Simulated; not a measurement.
# PbCl3Cs, a composed functional: a self-consistent calculation at fixed positions

Program: an electronic-structure code (development build), plane waves with its own PAW datasets. The cell matches entry 1530110 of the Crystallography Open Database, at 1.026 times its volume per atom.

## Input

Lengths are in Å, energies in eV and positions fractional. Keys for the starting density, mixing and convergence are left out.

```yaml
crystal:
  lattice:
    - [5.652614, 0.0, 0.0]
    - [0.0, 5.652614, 0.0]
    - [0.0, 0.0, 5.652614]
  atoms:
    - { symbol: Pb, position: [0.5, 0.5, 0.5] }
    - { symbol: Cl, position: [0.0, 0.5, 0.5] }
    - { symbol: Cl, position: [0.5, 0.0, 0.5] }
    - { symbol: Cl, position: [0.5, 0.5, 0.0] }
    - { symbol: Cs, position: [0.0, 0.0, 0.0] }
kpoints:
  mp_grid: { grid: [3, 3, 3], shift: [0.5, 0.5, 0.5] }
magnetization:
  spin_polarized: false
scf:
  occupations: { method: cold, width: 0.2397 }
  lower_state_search: "off"
hamiltonian:
  pseudopotentials: { kind: paw }
  xc:
    exchange: { pbe: { weight: 1.0, kappa: 0.542, mu: 0.12 } }
    correlation: pbesol
basis:
  ecutwfc: 420
```

## Result

- Free energy: -20507.2879 eV per cell, -4101.4576 eV per atom (its zero depends on the PAW datasets)
- Energy extrapolated to zero smearing: -20507.2879 eV per cell
- Valence electrons: 44
- k-points at the start of the run: 4
- Spin: not polarised

Electrons near each atom are the smooth valence density's integral over a sphere (radii in Å: Pb 1.40, Cl 1.28, Cs 1.40). The spheres may overlap, only waves up to 11 Å⁻¹ are summed, and the values aren't ionic charges.

| Atom | Electrons |
|---|---|
| Pb 1 | 11.83 |
| Cl 2 | 6.17 |
| Cl 3 | 6.17 |
| Cl 4 | 6.17 |
| Cs 5 | 6.66 |

Long-wave Fourier components of the smooth valence density, as its integral over the cell times exp(-iG·r), in electrons:

| h k l | d, Å | Re | Im |
|---|---|---|---|
| 0 0 1 | 5.653 | -10.8 | 0.00 |
| 0 1 0 | 5.653 | -10.8 | 0.00 |
| 1 0 0 | 5.653 | -10.8 | 0.00 |
| 0 1 1 | 3.997 | 9.18 | 0.00 |
| 0 1 -1 | 3.997 | 9.18 | 0.00 |
| 1 0 1 | 3.997 | 9.18 | 0.00 |
| 1 0 -1 | 3.997 | 9.18 | 0.00 |
| 1 1 0 | 3.997 | 9.18 | 0.00 |
| 1 -1 0 | 3.997 | 9.18 | 0.00 |
| 1 1 1 | 3.264 | 7.25 | 0.00 |
| 1 1 -1 | 3.264 | 7.25 | 0.00 |
| 1 -1 1 | 3.264 | 7.25 | 0.00 |
| 1 -1 -1 | 3.264 | 7.25 | 0.00 |
| 0 0 2 | 2.826 | 19.3 | 0.00 |

This state isn't known to be the ground state.
